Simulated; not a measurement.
# InTlS2Cd2Bi2, a composed functional: a self-consistent calculation at fixed positions

Program: an electronic-structure code (development build), plane waves with its own PAW datasets. The cell is a stack of two films. It was generated, and needn't be a real material.

## Input

Lengths are in Å, energies in eV and positions fractional. Keys for the starting density, mixing and convergence are left out.

```yaml
crystal:
  lattice:
    - [4.16322, 0.011477, 0.000142]
    - [2.071669, -3.587676, 0.001035]
    - [0.000537, -0.004208, 15.672553]
  atoms:
    - { symbol: In, position: [0.964792, 0.83626, 0.035168] }
    - { symbol: Tl, position: [0.417336, 0.154141, 0.241365] }
    - { symbol: S, position: [0.718905, 0.554547, 0.099291] }
    - { symbol: S, position: [0.089782, 0.919578, 0.386651] }
    - { symbol: Cd, position: [0.247625, 0.336349, 0.555879] }
    - { symbol: Cd, position: [0.575779, 0.626807, 0.795415] }
    - { symbol: Bi, position: [0.652778, 0.638519, 0.595774] }
    - { symbol: Bi, position: [0.023349, 0.970471, 0.877912] }
kpoints:
  mp_grid: { grid: [5, 5, 2], shift: [0.0, 0.0, 0.5] }
magnetization:
  spin_polarized: false
scf:
  occupations: { method: fermi_dirac }
  lower_state_search: "off"
hamiltonian:
  pseudopotentials: { kind: paw }
  xc:
    exchange: { pbe: { weight: 1.0, kappa: 0.894, mu: 0.2018 } }
    correlation: pbesol
basis:
  ecutwfc: 420
```

## Result

- Free energy: -60096.9989 eV per cell, -7512.1249 eV per atom (its zero depends on the PAW datasets)
- Energy extrapolated to zero smearing: -60096.9235 eV per cell
- Valence electrons: 108
- k-points at the start of the run: 25
- Spin: not polarised

Electrons near each atom are the smooth valence density's integral over a sphere (radii in Å: In 1.40, Tl 1.40, S 1.32, Cd 1.40, Bi 1.40). The spheres may overlap, only waves up to 11 Å⁻¹ are summed, and the values aren't ionic charges.

| Atom | Electrons |
|---|---|
| In 1 | 11.73 |
| Tl 2 | 11.15 |
| S 3 | 5.46 |
| S 4 | 4.94 |
| Cd 5 | 19.24 |
| Cd 6 | 18.95 |
| Bi 7 | 13.28 |
| Bi 8 | 13.18 |

Long-wave Fourier components of the smooth valence density, as its integral over the cell times exp(-iG·r), in electrons:

| h k l | d, Å | Re | Im |
|---|---|---|---|
| 0 0 1 | 15.673 | -1.15 | 21.4 |
| 0 0 2 | 7.836 | 5.36 | -6.96 |
| 0 0 3 | 5.224 | -18.8 | 19.3 |
| 0 0 4 | 3.918 | -0.89 | -41.7 |
| 1 0 0 | 3.611 | -5.62 | -2.30 |
| 1 1 0 | 3.594 | -3.28 | -7.44 |
| 0 1 0 | 3.593 | -6.18 | 10.3 |
| 1 0 -1 | 3.519 | 19.7 | 19.6 |
| 1 0 1 | 3.519 | 4.54 | 8.67 |
| 1 1 1 | 3.503 | 39.9 | 11.7 |
| 0 1 1 | 3.503 | 1.15 | 1.57 |
| 1 1 -1 | 3.503 | 2.13 | -7.47 |
| 0 1 -1 | 3.502 | 29.7 | 31.8 |
| 1 0 -2 | 3.280 | 23.3 | -14.3 |

This state isn't known to be the ground state.
